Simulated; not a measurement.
# Ag, PBE: a self-consistent calculation at fixed positions

Program: an electronic-structure code (development build), plane waves with its own PAW datasets. The system is an isolated atom, molecule or cluster in a periodic box.

## Input

Lengths are in Å, energies in eV and positions fractional. Keys for the starting density, mixing and convergence are left out.

```yaml
crystal:
  lattice:
    - [9.054403, 0.0, 0.0]
    - [0.0, 6.45135, 0.0]
    - [0.0, 0.0, 5.502828]
  atoms:
    - { symbol: Ag, position: [0.278427, 0.218134, 0.430397] }
kpoints:
  mp_grid: { grid: [1, 1, 1], shift: [0.0, 0.0, 0.0] }
magnetization:
  spin_polarized: false
scf:
  occupations: { method: fermi_dirac }
  lower_state_search: "off"
hamiltonian:
  pseudopotentials: { kind: paw }
  xc: pbe
basis:
  ecutwfc: 420
```

## Result

- Free energy: -7588.2461 eV per cell, -7588.2461 eV per atom (its zero depends on the PAW datasets)
- Energy extrapolated to zero smearing: -7588.1768 eV per cell
- Valence electrons: 19
- k-points at the start of the run: 1
- Spin: not polarised

Electrons near each atom are the smooth valence density's integral over a sphere (radii in Å: Ag 1.40). The spheres may overlap, only waves up to 11 Å⁻¹ are summed, and the values aren't ionic charges.

| Atom | Electrons |
|---|---|
| Ag 1 | 17.76 |

Long-wave Fourier components of the smooth valence density, as its integral over the cell times exp(-iG·r), in electrons:

| h k l | d, Å | Re | Im |
|---|---|---|---|
| 1 0 0 | 9.054 | -3.20 | -17.7 |
| 0 1 0 | 6.451 | 3.41 | -16.8 |
| 0 0 1 | 5.503 | -15.0 | -7.01 |
| 1 1 0 | 5.254 | -16.4 | -0.35 |
| 1 -1 0 | 5.254 | 15.2 | -6.06 |
| 1 0 1 | 4.702 | -4.05 | 15.3 |
| 1 0 -1 | 4.702 | 9.13 | 12.9 |
| 2 0 0 | 4.527 | -14.7 | 5.48 |
| 0 1 1 | 4.187 | -9.02 | 12.2 |
| 0 1 -1 | 4.187 | 3.56 | 14.7 |
| 1 1 1 | 3.800 | 13.0 | 6.44 |
| 1 1 -1 | 3.800 | 13.3 | -5.87 |
| 1 -1 1 | 3.800 | -14.5 | -0.85 |
| 1 -1 -1 | 3.800 | -9.96 | 10.6 |

This state isn't known to be the ground state.
